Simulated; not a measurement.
# Sm2N2Al8, a composed functional: a self-consistent calculation at fixed positions

Program: an electronic-structure code (development build), plane waves with its own PAW datasets. The cell is a known structure type with other elements put in, at an estimated volume. It was generated, and needn't be a real material.

## Input

Lengths are in Å, energies in eV and positions fractional. Keys for the starting density, mixing and convergence are left out.

```yaml
crystal:
  lattice:
    - [4.086558, 0.0, 0.0]
    - [2.043279, -7.775318, 0.0]
    - [0.0, 0.0, -6.596695]
  atoms:
    - { symbol: Sm, position: [0.38404, 0.23192, 0.75] }
    - { symbol: Sm, position: [0.61596, 0.76808, 0.25] }
    - { symbol: "N", position: [0.72547, 0.54906, 0.75] }
    - { symbol: "N", position: [0.27453, 0.45094, 0.25] }
    - { symbol: Al, position: [0.19004, 0.61992, 0.9473] }
    - { symbol: Al, position: [0.80996, 0.38008, 0.4473] }
    - { symbol: Al, position: [0.80996, 0.38008, 0.0527] }
    - { symbol: Al, position: [0.19004, 0.61992, 0.5527] }
    - { symbol: Al, position: [0.578, 0.844, 0.75] }
    - { symbol: Al, position: [0.422, 0.156, 0.25] }
    - { symbol: Al, position: [0.0, 0.0, 0.0] }
    - { symbol: Al, position: [0.0, 0.0, 0.5] }
kpoints:
  mp_grid: { grid: [5, 3, 3], shift: [0.0, 0.5, 0.0] }
magnetization:
  spin_polarized: false
scf:
  occupations: { method: gaussian, width: 0.0322 }
  lower_state_search: "off"
hamiltonian:
  pseudopotentials: { kind: paw }
  xc: { exchange: { slater: 0.48, pbe: 0.52 }, correlation: lyp }
basis:
  ecutwfc: 420
```

## Result

- Free energy: -21121.2432 eV per cell, -1760.1036 eV per atom (its zero depends on the PAW datasets)
- Energy extrapolated to zero smearing: -21121.2233 eV per cell
- Valence electrons: 66
- k-points at the start of the run: 16
- Spin: not polarised

Electrons near each atom are the smooth valence density's integral over a sphere (radii in Å: Sm 1.40, N 1.02, Al 1.40). The spheres may overlap, only waves up to 11 Å⁻¹ are summed, and the values aren't ionic charges.

| Atom | Electrons |
|---|---|
| Sm 1 | 13.83 |
| Sm 2 | 13.83 |
| N 3 | 4.54 |
| N 4 | 4.54 |
| Al 5 | 2.10 |
| Al 6 | 2.10 |
| Al 7 | 2.10 |
| Al 8 | 2.10 |
| Al 9 | 2.06 |
| Al 10 | 2.06 |
| Al 11 | 2.01 |
| Al 12 | 2.01 |

Long-wave Fourier components of the smooth valence density, as its integral over the cell times exp(-iG·r), in electrons:

| h k l | d, Å | Re | Im |
|---|---|---|---|
| 0 1 0 | 7.775 | -5.13 | 0.00 |
| 0 1 1 | 5.030 | 17.8 | 0.00 |
| 0 1 -1 | 5.030 | -17.8 | 0.00 |
| 1 0 0 | 3.952 | -15.4 | 0.00 |
| 1 1 0 | 3.952 | -15.4 | 0.00 |
| 0 2 0 | 3.888 | -12.8 | 0.00 |
| 1 0 1 | 3.390 | 5.83 | 0.00 |
| 1 0 -1 | 3.390 | -5.83 | 0.00 |
| 1 1 1 | 3.390 | -5.83 | 0.00 |
| 1 1 -1 | 3.390 | 5.83 | 0.00 |
| 0 2 1 | 3.349 | 8.12 | 0.00 |
| 0 2 -1 | 3.349 | -8.12 | 0.00 |
| 0 0 2 | 3.298 | -23.8 | 0.00 |
| 1 2 0 | 3.209 | 12.5 | 0.00 |

This state isn't known to be the ground state.
